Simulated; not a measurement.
# CoNF6, PBEsol with spin-orbit coupling: a self-consistent calculation at fixed positions

Program: an electronic-structure code (development build), plane waves with its own PAW datasets. The cell is a known structure type with other elements put in, at an estimated volume. It was generated, and needn't be a real material.

## Input

Lengths are in Å, energies in eV and positions fractional. Keys for the starting density, mixing and convergence are left out.

```yaml
crystal:
  lattice:
    - [0.0, 3.86484185, 3.86484185]
    - [3.86484185, 0.0, 3.86484185]
    - [3.86484185, 3.86484185, 0.0]
  atoms:
    - { symbol: Co, position: [0.0, 0.0, 0.0], spin: 3, spin_axis: [0.70711, 0.70711, 0.0] }
    - { symbol: "N", position: [0.5, 0.5, 0.5] }
    - { symbol: F, position: [0.748, 0.252, 0.252] }
    - { symbol: F, position: [0.252, 0.748, 0.252] }
    - { symbol: F, position: [0.252, 0.748, 0.748] }
    - { symbol: F, position: [0.748, 0.252, 0.748] }
    - { symbol: F, position: [0.252, 0.252, 0.748] }
    - { symbol: F, position: [0.748, 0.748, 0.252] }
kpoints:
  mp_grid: { grid: [4, 4, 4], shift: [0.0, 0.0, 0.0] }
magnetization:
  noncollinear: true
  spin_orbit: true
scf:
  occupations: { method: methfessel_paxton, width: 0.1184 }
hamiltonian:
  pseudopotentials: { kind: paw_fr }
  xc: pbesol
basis:
  ecutwfc: 420
```

## Result

- Free energy: -10261.3374 eV per cell, -1282.6672 eV per atom (its zero depends on the PAW datasets)
- Energy extrapolated to zero smearing: -10261.3364 eV per cell
- Valence electrons: 64
- k-points at the start of the run: 18
- Spin: spinor wavefunctions
- Total spin moment of the cell: about (2.8, 2.8, 0.0) μB

Electrons near each atom are the smooth valence density's integral over a sphere (radii in Å: Co 1.39, N 1.02, F 0.96). The spheres may overlap, only waves up to 11 Å⁻¹ are summed, and the values aren't ionic charges. The spin moments are the program's own, under a smooth weight round each atom that overlaps its neighbours', so an atom can show some of a neighbour's spin and they needn't add up to the total.

| Atom | Electrons | Spin moment (x, y, z), μB |
|---|---|---|
| Co 1 | 16.78 | 1.99, 1.99, 0.00 |
| N 2 | 3.92 | 0.10, 0.10, 0.00 |
| F 3 | 6.56 | 0.19, 0.19, 0.00 |
| F 4 | 6.56 | 0.19, 0.19, 0.00 |
| F 5 | 6.56 | 0.19, 0.19, 0.00 |
| F 6 | 6.56 | 0.19, 0.19, 0.00 |
| F 7 | 6.56 | 0.19, 0.19, 0.00 |
| F 8 | 6.56 | 0.19, 0.19, 0.00 |

Long-wave Fourier components of the smooth valence density, as its integral over the cell times exp(-iG·r), in electrons:

| h k l | d, Å | Re | Im |
|---|---|---|---|
| 0 0 1 | 4.463 | 9.95 | 0.00 |
| 0 1 0 | 4.463 | 9.94 | 0.00 |
| 1 0 0 | 4.463 | 9.94 | 0.00 |
| 1 1 1 | 4.463 | 9.95 | 0.00 |
| 0 1 1 | 3.865 | 28.8 | 0.00 |
| 1 0 1 | 3.865 | 28.8 | 0.00 |
| 1 1 0 | 3.865 | 28.8 | 0.00 |
| 1 2 1 | 2.733 | 4.02 | 0.00 |
| 2 1 1 | 2.733 | 4.02 | 0.00 |
| 0 1 -1 | 2.733 | 4.02 | 0.00 |
| 1 0 -1 | 2.733 | 4.02 | 0.00 |
| 1 1 2 | 2.733 | 4.03 | 0.00 |
| 1 -1 0 | 2.733 | 4.01 | 0.00 |
| 0 1 2 | 2.331 | 8.52 | 0.00 |

This state isn't known to be the ground state.
